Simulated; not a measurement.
# B2Cl6, HSE06: a self-consistent calculation at fixed positions

Program: an electronic-structure code (development build), plane waves with its own PAW datasets. The cell is a known structure type with other elements put in, at an estimated volume. It was generated, and needn't be a real material.

## Input

Lengths are in Å, energies in eV and positions fractional. Keys for the starting density, mixing and convergence are left out.

```yaml
crystal:
  lattice:
    - [6.167018, 0.0, 0.0]
    - [-3.083509, 5.340794, 0.0]
    - [0.0, 0.0, 6.56617]
  atoms:
    - { symbol: B, position: [0.3333, 0.6667, 0.25] }
    - { symbol: B, position: [0.6666, 0.3333, 0.75] }
    - { symbol: Cl, position: [0.04715, 0.36314, 0.25] }
    - { symbol: Cl, position: [0.68401, 0.04715, 0.75] }
    - { symbol: Cl, position: [0.63686, 0.68401, 0.25] }
    - { symbol: Cl, position: [0.95285, 0.63686, 0.75] }
    - { symbol: Cl, position: [0.31599, 0.95285, 0.25] }
    - { symbol: Cl, position: [0.36314, 0.31599, 0.75] }
kpoints:
  mp_grid: { grid: [2, 2, 2], shift: [0, 0, 0] }
magnetization:
  spin_polarized: false
scf:
  occupations: { method: fermi_dirac, width: 0.0461 }
hamiltonian:
  pseudopotentials: { kind: paw }
  xc: hse06
basis:
  ecutwfc: 420
```

## Result

The hybrid ran on the mesh above. Its free energy and density were then corrected to a 4×4×3 mesh, by adding the change that a PBE run showed between the two meshes.

- Free energy: -6800.1315 eV per cell, -850.0164 eV per atom (its zero depends on the PAW datasets)
- Valence electrons: 48
- k-points at the start of the run: 8
- Spin: not polarised

Electrons near each atom are the smooth valence density's integral over a sphere (radii in Å: B 1.15, Cl 1.28). The spheres may overlap, only waves up to 11 Å⁻¹ are summed, and the values aren't ionic charges.

| Atom | Electrons |
|---|---|
| B 1 | 3.07 |
| B 2 | 3.07 |
| Cl 3 | 6.29 |
| Cl 4 | 6.29 |
| Cl 5 | 6.29 |
| Cl 6 | 6.29 |
| Cl 7 | 6.29 |
| Cl 8 | 6.29 |

Long-wave Fourier components of the smooth valence density, as its integral over the cell times exp(-iG·r), in electrons:

| h k l | d, Å | Re | Im |
|---|---|---|---|
| 1 0 0 | 5.341 | -3.22 | 0.00 |
| 1 -1 0 | 5.341 | -3.22 | 0.00 |
| 0 1 0 | 5.341 | -3.22 | 0.00 |
| 1 0 1 | 4.143 | -7.40 | 0.00 |
| 1 0 -1 | 4.143 | 7.40 | 0.00 |
| 1 -1 1 | 4.143 | 7.40 | 0.00 |
| 1 -1 -1 | 4.143 | -7.40 | 0.00 |
| 0 1 1 | 4.143 | 7.40 | 0.00 |
| 0 1 -1 | 4.143 | -7.40 | 0.00 |
| 0 0 2 | 3.283 | -26.0 | 0.00 |
| 2 -1 0 | 3.083 | -7.76 | 0.00 |
| 1 1 0 | 3.083 | -7.76 | 0.00 |
| 1 -2 0 | 3.083 | -7.76 | 0.00 |
| 1 0 2 | 2.797 | 1.82 | 0.00 |

This state isn't known to be the ground state.
